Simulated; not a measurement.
# PrMn6Ge5Hg, PBE: a self-consistent calculation at fixed positions

Program: an electronic-structure code (development build), plane waves with its own PAW datasets. The cell is a crystal's, with a point defect. It was generated, and needn't be a real material.

## Input

Lengths are in Å, energies in eV and positions fractional. Keys for the starting density, mixing and convergence are left out.

```yaml
crystal:
  lattice:
    - [4.994172, -0.153734, 0.107764]
    - [-2.630224, 4.622505, 9.3e-05]
    - [0.16833, 0.097353, 8.069122]
  atoms:
    - { symbol: Pr, position: [0.002018, 0.985695, 0.030445] }
    - { symbol: Mn, position: [0.542833, 0.018821, 0.261705] }
    - { symbol: Mn, position: [0.452745, 0.458, 0.250625] }
    - { symbol: Mn, position: [0.977028, 0.453661, 0.267286] }
    - { symbol: Mn, position: [0.038016, 0.519586, 0.759472] }
    - { symbol: Mn, position: [0.514611, 0.527506, 0.756703] }
    - { symbol: Mn, position: [0.471512, 0.00355, 0.759155] }
    - { symbol: Ge, position: [0.328164, 0.661754, 0.507217] }
    - { symbol: Ge, position: [0.61754, 0.277787, 0.493634] }
    - { symbol: Hg, position: [0.34427, 0.626044, 0.978272] }
    - { symbol: Ge, position: [0.651035, 0.32361, 0.002933] }
    - { symbol: Ge, position: [0.014209, 0.976762, 0.352667] }
    - { symbol: Ge, position: [0.009405, 0.000814, 0.638046] }
kpoints:
  mp_grid: { grid: [4, 4, 3], shift: [0.0, 0.5, 0.0] }
magnetization:
  spin_polarized: false
scf:
  occupations: { method: fermi_dirac }
  lower_state_search: "off"
hamiltonian:
  pseudopotentials: { kind: paw }
  xc: pbe
basis:
  ecutwfc: 420
```

## Result

- Free energy: -65611.7184 eV per cell, -5047.0553 eV per atom (its zero depends on the PAW datasets)
- Energy extrapolated to zero smearing: -65611.3496 eV per cell
- Valence electrons: 193
- k-points at the start of the run: 24
- Spin: not polarised

Electrons near each atom are the smooth valence density's integral over a sphere (radii in Å: Pr 1.40, Mn 1.40, Ge 1.40, Hg 1.40). The spheres may overlap, only waves up to 11 Å⁻¹ are summed, and the values aren't ionic charges.

| Atom | Electrons |
|---|---|
| Pr 1 | 10.74 |
| Mn 2 | 15.14 |
| Mn 3 | 15.03 |
| Mn 4 | 15.07 |
| Mn 5 | 15.17 |
| Mn 6 | 15.35 |
| Mn 7 | 14.99 |
| Ge 8 | 13.28 |
| Ge 9 | 13.36 |
| Hg 10 | 19.48 |
| Ge 11 | 13.44 |
| Ge 12 | 13.37 |
| Ge 13 | 13.15 |

Long-wave Fourier components of the smooth valence density, as its integral over the cell times exp(-iG·r), in electrons:

| h k l | d, Å | Re | Im |
|---|---|---|---|
| 0 0 1 | 8.062 | -0.28 | -0.24 |
| 0 1 0 | 4.538 | -16.8 | -3.16 |
| 1 -1 0 | 4.485 | -13.7 | 5.48 |
| 1 0 0 | 4.261 | -22.1 | -10.4 |
| 0 0 2 | 4.031 | -21.8 | 8.65 |
| 0 1 1 | 3.999 | -26.3 | -1.38 |
| 1 -1 1 | 3.964 | -2.19 | 3.30 |
| 0 1 -1 | 3.912 | -1.51 | 6.44 |
| 1 -1 -1 | 3.876 | -0.76 | 7.29 |
| 1 0 1 | 3.846 | -0.90 | -4.36 |
| 1 0 -1 | 3.692 | -15.7 | 2.87 |
| 0 1 2 | 3.053 | -0.60 | -3.26 |
| 1 -1 2 | 3.038 | 2.80 | -8.20 |
| 1 0 2 | 3.003 | -0.99 | -5.97 |

This state isn't known to be the ground state.
